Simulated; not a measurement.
# NbRh3, a composed functional: a self-consistent calculation at fixed positions

Program: an electronic-structure code (development build), plane waves with its own PAW datasets. The cell matches entry 1539040 of the Crystallography Open Database, at 0.995 times its volume per atom.

## Input

Lengths are in Å, energies in eV and positions fractional. Keys for the starting density, mixing and convergence are left out.

```yaml
crystal:
  lattice:
    - [3.85004516, 0.0, 0.0]
    - [0.0, 3.85004516, 0.0]
    - [0.0, 0.0, 3.85004516]
  atoms:
    - { symbol: Nb, position: [0.0, 0.0, 0.0] }
    - { symbol: Rh, position: [0.0, 0.5, 0.5] }
    - { symbol: Rh, position: [0.5, 0.0, 0.5] }
    - { symbol: Rh, position: [0.5, 0.5, 0.0] }
kpoints:
  mp_grid: { grid: [5, 5, 5], shift: [0.5, 0.5, 0.5] }
magnetization:
  spin_polarized: false
scf:
  occupations: { method: fermi_dirac, width: 0.0252 }
hamiltonian:
  pseudopotentials: { kind: paw }
  xc:
    exchange: { pbe: { weight: 1.0, kappa: 0.492, mu: 0.2577 } }
    correlation: pbesol
basis:
  ecutwfc: 420
```

## Result

- Free energy: -23857.7996 eV per cell, -5964.4499 eV per atom (its zero depends on the PAW datasets)
- Energy extrapolated to zero smearing: -23857.7972 eV per cell
- Valence electrons: 64
- k-points at the start of the run: 10
- Spin: not polarised

Electrons near each atom are the smooth valence density's integral over a sphere (radii in Å: Nb 1.40, Rh 1.40). The spheres may overlap, only waves up to 11 Å⁻¹ are summed, and the values aren't ionic charges.

| Atom | Electrons |
|---|---|
| Nb 1 | 11.52 |
| Rh 2 | 16.54 |
| Rh 3 | 16.54 |
| Rh 4 | 16.54 |

Long-wave Fourier components of the smooth valence density, as its integral over the cell times exp(-iG·r), in electrons:

| h k l | d, Å | Re | Im |
|---|---|---|---|
| 0 0 1 | 3.850 | -4.19 | 0.00 |
| 0 1 0 | 3.850 | -4.19 | 0.00 |
| 1 0 0 | 3.850 | -4.19 | 0.00 |
| 0 1 1 | 2.722 | -3.78 | 0.00 |
| 0 1 -1 | 2.722 | -3.78 | 0.00 |
| 1 0 1 | 2.722 | -3.78 | 0.00 |
| 1 0 -1 | 2.722 | -3.78 | 0.00 |
| 1 1 0 | 2.722 | -3.78 | 0.00 |
| 1 -1 0 | 2.722 | -3.78 | 0.00 |
| 1 1 1 | 2.223 | 27.6 | 0.00 |
| 1 1 -1 | 2.223 | 27.6 | 0.00 |
| 1 -1 1 | 2.223 | 27.6 | 0.00 |
| 1 -1 -1 | 2.223 | 27.6 | 0.00 |
| 0 0 2 | 1.925 | 22.1 | 0.00 |

This state isn't known to be the ground state.
